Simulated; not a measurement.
# W2Rh6, PBE: a self-consistent calculation at fixed positions

Program: an electronic-structure code (development build), plane waves with its own PAW datasets. The cell matches entry 1523678 of the Crystallography Open Database, at 0.975 times its volume per atom.

## Input

Lengths are in Å, energies in eV and positions fractional. Keys for the starting density, mixing and convergence are left out.

```yaml
crystal:
  lattice:
    - [5.40778, 0.0, 0.0]
    - [-2.70389, 4.683279, 0.0]
    - [0.0, 0.0, 4.313927]
  atoms:
    - { symbol: W, position: [0.3333, 0.6667, 0.25] }
    - { symbol: W, position: [0.6666, 0.3333, 0.75] }
    - { symbol: Rh, position: [0.833, 0.666, 0.25] }
    - { symbol: Rh, position: [0.167, 0.833, 0.75] }
    - { symbol: Rh, position: [0.334, 0.167, 0.25] }
    - { symbol: Rh, position: [0.167, 0.334, 0.75] }
    - { symbol: Rh, position: [0.833, 0.167, 0.25] }
    - { symbol: Rh, position: [0.666, 0.833, 0.75] }
kpoints:
  mp_grid: { grid: [4, 4, 4], shift: [0.0, 0.0, 0.5] }
magnetization:
  spin_polarized: false
scf:
  occupations: { method: fermi_dirac }
  lower_state_search: "off"
hamiltonian:
  pseudopotentials: { kind: paw }
  xc: pbe
basis:
  ecutwfc: 420
```

## Result

- Free energy: -59189.0948 eV per cell, -7398.6369 eV per atom (its zero depends on the PAW datasets)
- Energy extrapolated to zero smearing: -59189.0093 eV per cell
- Valence electrons: 130
- k-points at the start of the run: 14
- Spin: not polarised

Electrons near each atom are the smooth valence density's integral over a sphere (radii in Å: W 1.40, Rh 1.40). The spheres may overlap, only waves up to 11 Å⁻¹ are summed, and the values aren't ionic charges.

| Atom | Electrons |
|---|---|
| W 1 | 12.61 |
| W 2 | 12.61 |
| Rh 3 | 16.67 |
| Rh 4 | 16.67 |
| Rh 5 | 16.67 |
| Rh 6 | 16.67 |
| Rh 7 | 16.67 |
| Rh 8 | 16.67 |

Long-wave Fourier components of the smooth valence density, as its integral over the cell times exp(-iG·r), in electrons:

| h k l | d, Å | Re | Im |
|---|---|---|---|
| 0 1 0 | 4.683 | 3.19 | 0.00 |
| 1 0 0 | 4.683 | 3.19 | 0.00 |
| 1 -1 0 | 4.683 | 3.19 | 0.00 |
| 0 1 1 | 3.173 | -6.07 | 0.00 |
| 0 1 -1 | 3.173 | 6.07 | 0.00 |
| 1 0 1 | 3.173 | 6.08 | 0.00 |
| 1 0 -1 | 3.173 | -6.08 | 0.00 |
| 1 -1 1 | 3.173 | -6.08 | 0.00 |
| 1 -1 -1 | 3.173 | 6.08 | 0.00 |
| 1 1 0 | 2.704 | -6.61 | 0.00 |
| 1 -2 0 | 2.704 | -6.61 | 0.00 |
| 2 -1 0 | 2.704 | -6.61 | 0.01 |
| 0 2 0 | 2.342 | -29.9 | 0.00 |
| 2 0 0 | 2.342 | -29.9 | 0.00 |

This state isn't known to be the ground state.
